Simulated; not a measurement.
# Ga2Ca2N, a composed functional: a self-consistent calculation at fixed positions

Program: an electronic-structure code (development build), plane waves with its own PAW datasets. The cell is a crystal's, with a point defect. It was generated, and needn't be a real material.

## Input

Lengths are in Å, energies in eV and positions fractional. Keys for the starting density, mixing and convergence are left out.

```yaml
crystal:
  lattice:
    - [3.53965, -0.038652, 0.025849]
    - [-0.038652, 3.59708, 0.085696]
    - [0.054724, 0.181426, 7.77551]
  atoms:
    - { symbol: Ga, position: [0.002242, 0.513552, 0.083674] }
    - { symbol: Ga, position: [0.486721, 0.004711, 0.904493] }
    - { symbol: Ca, position: [0.982391, 0.485158, 0.631312] }
    - { symbol: Ca, position: [0.47728, 0.993448, 0.345241] }
    - { symbol: "N", position: [0.494087, 0.991922, 0.664054] }
kpoints:
  mp_grid: { grid: [5, 5, 3], shift: [0.0, 0.5, 0.0] }
magnetization:
  spin_polarized: false
scf:
  occupations: { method: fermi_dirac, width: 0.0107 }
  lower_state_search: "off"
hamiltonian:
  pseudopotentials: { kind: paw }
  xc: { exchange: { pbe: 0.73, rpw86: 0.27 }, correlation: lda }
basis:
  ecutwfc: 420
```

## Result

- Free energy: -11731.7330 eV per cell, -2346.3466 eV per atom (its zero depends on the PAW datasets)
- Energy extrapolated to zero smearing: -11731.7316 eV per cell
- Valence electrons: 51
- k-points at the start of the run: 38
- Spin: not polarised

Electrons near each atom are the smooth valence density's integral over a sphere (radii in Å: Ga 1.40, Ca 1.40, N 1.02). The spheres may overlap, only waves up to 11 Å⁻¹ are summed, and the values aren't ionic charges.

| Atom | Electrons |
|---|---|
| Ga 1 | 11.89 |
| Ga 2 | 12.24 |
| Ca 3 | 8.58 |
| Ca 4 | 8.56 |
| N 5 | 4.86 |

Long-wave Fourier components of the smooth valence density, as its integral over the cell times exp(-iG·r), in electrons:

| h k l | d, Å | Re | Im |
|---|---|---|---|
| 0 0 1 | 7.768 | 7.07 | 4.07 |
| 0 0 2 | 3.884 | 3.87 | -3.68 |
| 0 1 0 | 3.593 | 4.00 | 0.42 |
| 1 0 0 | 3.539 | -3.79 | -1.30 |
| 0 1 1 | 3.322 | -0.63 | 4.64 |
| 1 0 1 | 3.239 | 0.93 | -4.77 |
| 0 1 -1 | 3.204 | -2.62 | -3.40 |
| 1 0 -1 | 3.202 | 2.29 | 3.42 |
| 0 1 2 | 2.702 | -3.63 | 22.5 |
| 1 0 2 | 2.636 | 5.53 | -21.9 |
| 1 0 -2 | 2.596 | 2.18 | 21.6 |
| 0 0 3 | 2.589 | 10.2 | 2.15 |
| 0 1 -2 | 2.578 | -4.12 | -21.5 |
| 1 -1 0 | 2.550 | -29.2 | -2.06 |

This state isn't known to be the ground state.
